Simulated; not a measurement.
# TaCo3N, a composed functional: a self-consistent calculation at fixed positions

Program: an electronic-structure code (development build), plane waves with its own PAW datasets. The cell is a known structure type with other elements put in, at an estimated volume. It was generated, and needn't be a real material.

## Input

Lengths are in Å, energies in eV and positions fractional. Keys for the starting density, mixing and convergence are left out.

```yaml
crystal:
  lattice:
    - [3.682552, 0.0, 0.0]
    - [0.0, 3.682552, 0.0]
    - [0.0, 0.0, 3.682552]
  atoms:
    - { symbol: Ta, position: [0.0, 0.0, 0.0] }
    - { symbol: Co, position: [0.0, 0.5, 0.5], spin: 3.0 }
    - { symbol: Co, position: [0.5, 0.0, 0.5], spin: 3.0 }
    - { symbol: Co, position: [0.5, 0.5, 0.0], spin: 3.0 }
    - { symbol: "N", position: [0.5, 0.5, 0.5] }
kpoints:
  mp_grid: { grid: [5, 5, 5], shift: [0, 0, 0] }
magnetization:
  spin_polarized: true
scf:
  occupations: { method: fermi_dirac }
hamiltonian:
  pseudopotentials: { kind: paw }
  xc:
    exchange: pbe
    correlation: pbe
    exx: { coeff: 0.474, omega: 0.31 }
basis:
  ecutwfc: 420
```

## Result

- Free energy: -25684.2243 eV per cell, -5136.8449 eV per atom (its zero depends on the PAW datasets)
- Energy extrapolated to zero smearing: -25684.2060 eV per cell
- Valence electrons: 69
- k-points at the start of the run: 10
- Spin: collinear
- Total spin moment of the cell: about 3.5 μB

Electrons near each atom are the smooth valence density's integral over a sphere (radii in Å: Ta 1.40, Co 1.39, N 1.02). The spheres may overlap, only waves up to 11 Å⁻¹ are summed, and the values aren't ionic charges. The spin moments are the program's own, from other spheres that don't overlap.

| Atom | Electrons | Spin moment, μB |
|---|---|---|
| Ta 1 | 11.43 | -0.51 |
| Co 2 | 18.00 | 1.23 |
| Co 3 | 17.91 | 1.61 |
| Co 4 | 17.91 | 1.61 |
| N 5 | 5.43 | -0.16 |

Long-wave Fourier components of the smooth valence density, as its integral over the cell times exp(-iG·r), in electrons:

| h k l | d, Å | Re | Im |
|---|---|---|---|
| 0 0 1 | 3.683 | -9.60 | 0.00 |
| 0 1 0 | 3.683 | -9.60 | 0.00 |
| 1 0 0 | 3.683 | -9.47 | 0.00 |
| 0 1 1 | 2.604 | -3.29 | 0.00 |
| 0 1 -1 | 2.604 | -3.29 | 0.00 |
| 1 0 1 | 2.604 | -3.40 | 0.00 |
| 1 0 -1 | 2.604 | -3.40 | 0.00 |
| 1 1 0 | 2.604 | -3.40 | 0.00 |
| 1 -1 0 | 2.604 | -3.40 | 0.00 |
| 1 1 1 | 2.126 | 31.7 | 0.00 |
| 1 1 -1 | 2.126 | 31.7 | 0.00 |
| 1 -1 1 | 2.126 | 31.7 | 0.00 |
| 1 -1 -1 | 2.126 | 31.7 | 0.00 |
| 0 0 2 | 1.841 | 31.3 | 0.00 |

This state isn't known to be the ground state.
